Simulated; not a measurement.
# GdPd, PBE: a self-consistent calculation at fixed positions

Program: an electronic-structure code (development build), plane waves with its own PAW datasets. The cell is a known structure type with other elements put in, then strained and with its atoms displaced. It was generated, and needn't be a real material.

## Input

Lengths are in Å, energies in eV and positions fractional. Keys for the starting density, mixing and convergence are left out.

```yaml
crystal:
  lattice:
    - [3.508378, -0.027181, -0.08727]
    - [-0.027181, 3.549618, -0.032397]
    - [-0.08727, -0.032397, 3.401227]
  atoms:
    - { symbol: Gd, position: [0.544068, 0.465358, 0.545332] }
    - { symbol: Pd, position: [0.985937, 0.95297, 0.063955] }
kpoints:
  mp_grid: { grid: [5, 5, 5], shift: [0.5, 0.0, 0.5] }
magnetization:
  spin_polarized: false
scf:
  occupations: { method: fermi_dirac }
  lower_state_search: "off"
hamiltonian:
  pseudopotentials: { kind: paw }
  xc: pbe
basis:
  ecutwfc: 420
```

## Result

- Free energy: -16299.5409 eV per cell, -8149.7704 eV per atom (its zero depends on the PAW datasets)
- Energy extrapolated to zero smearing: -16299.1179 eV per cell
- Valence electrons: 36
- k-points at the start of the run: 63
- Spin: not polarised

Electrons near each atom are the smooth valence density's integral over a sphere (radii in Å: Gd 1.40, Pd 1.40). The spheres may overlap, only waves up to 11 Å⁻¹ are summed, and the values aren't ionic charges.

| Atom | Electrons |
|---|---|
| Gd 1 | 15.95 |
| Pd 2 | 17.33 |

Long-wave Fourier components of the smooth valence density, as its integral over the cell times exp(-iG·r), in electrons:

| h k l | d, Å | Re | Im |
|---|---|---|---|
| 0 1 0 | 3.549 | 0.89 | 1.25 |
| 1 0 0 | 3.505 | 1.56 | 4.42 |
| 0 0 1 | 3.397 | 0.61 | -1.74 |
| 1 -1 0 | 2.514 | 17.5 | -6.25 |
| 1 0 -1 | 2.504 | 17.5 | 4.71 |
| 0 1 -1 | 2.478 | 15.1 | 10.5 |
| 1 1 0 | 2.474 | 17.7 | 3.13 |
| 0 1 1 | 2.431 | 18.0 | -1.58 |
| 1 0 1 | 2.380 | 15.9 | -7.31 |
| 1 1 -1 | 2.048 | -1.37 | 3.83 |
| 1 -1 -1 | 2.043 | 0.69 | 2.90 |
| 1 -1 1 | 1.999 | 1.28 | 0.49 |
| 1 1 1 | 1.955 | 1.03 | 2.04 |
| 0 2 0 | 1.774 | 9.85 | 5.62 |

This state isn't known to be the ground state.
